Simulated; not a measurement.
# Co2O4, PBE: a self-consistent calculation at fixed positions

Program: an electronic-structure code (development build), plane waves with its own PAW datasets. The cell is a known structure type with other elements put in, at an estimated volume. It was generated, and needn't be a real material.

## Input

Lengths are in Å, energies in eV and positions fractional. Keys for the starting density, mixing and convergence are left out.

```yaml
crystal:
  lattice:
    - [4.40833825, 0.0, 0.0]
    - [0.0, 4.40833825, 0.0]
    - [0.0, 0.0, 2.89782854]
  atoms:
    - { symbol: Co, position: [0.0, 0.0, 0.0], spin: 5.0 }
    - { symbol: Co, position: [0.5, 0.5, 0.5], spin: 5.0 }
    - { symbol: O, position: [0.304, 0.304, 0.0] }
    - { symbol: O, position: [0.696, 0.696, 0.0] }
    - { symbol: O, position: [0.804, 0.196, 0.5] }
    - { symbol: O, position: [0.196, 0.804, 0.5] }
kpoints:
  mp_grid: { grid: [4, 4, 6], shift: [0.5, 0.5, 0.5] }
magnetization:
  spin_polarized: true
scf:
  occupations: { method: fermi_dirac, width: 0.0456 }
hamiltonian:
  pseudopotentials: { kind: paw }
  xc: pbe
basis:
  ecutwfc: 420
```

## Result

- Free energy: -12517.5622 eV per cell, -2086.2604 eV per atom (its zero depends on the PAW datasets)
- Energy extrapolated to zero smearing: -12517.5551 eV per cell
- Valence electrons: 58
- k-points at the start of the run: 9
- Spin: collinear
- Total spin moment of the cell: about 2.4 μB

Electrons near each atom are the smooth valence density's integral over a sphere (radii in Å: Co 1.39, O 0.95). The spheres may overlap, only waves up to 11 Å⁻¹ are summed, and the values aren't ionic charges. The spin moments are the program's own, from other spheres that don't overlap.

| Atom | Electrons | Spin moment, μB |
|---|---|---|
| Co 1 | 17.86 | 0.73 |
| Co 2 | 17.86 | 0.73 |
| O 3 | 5.61 | 0.19 |
| O 4 | 5.61 | 0.19 |
| O 5 | 5.61 | 0.19 |
| O 6 | 5.61 | 0.19 |

Long-wave Fourier components of the smooth valence density, as the integral over the cell of the density times exp(-iG·r), in electrons:

| h k l | d, Å | Re | Im |
|---|---|---|---|
| 1 1 0 | 3.117 | 27.1 | 0.00 |
| 1 -1 0 | 3.117 | 27.1 | 0.00 |
| 0 1 1 | 2.421 | 17.0 | 0.00 |
| 0 1 -1 | 2.421 | 17.0 | 0.00 |
| 1 0 1 | 2.421 | 17.0 | 0.00 |
| 1 0 -1 | 2.421 | 17.0 | 0.00 |
| 0 2 0 | 2.204 | 10.2 | 0.00 |
| 2 0 0 | 2.204 | 10.2 | 0.00 |
| 1 1 1 | 2.122 | -11.4 | 0.00 |
| 1 1 -1 | 2.122 | -11.4 | 0.00 |
| 1 -1 1 | 2.122 | 11.4 | 0.00 |
| 1 -1 -1 | 2.122 | 11.4 | 0.00 |
| 1 2 0 | 1.972 | 6.95 | 0.00 |
| 1 -2 0 | 1.972 | -6.95 | 0.00 |

This state isn't known to be the ground state.
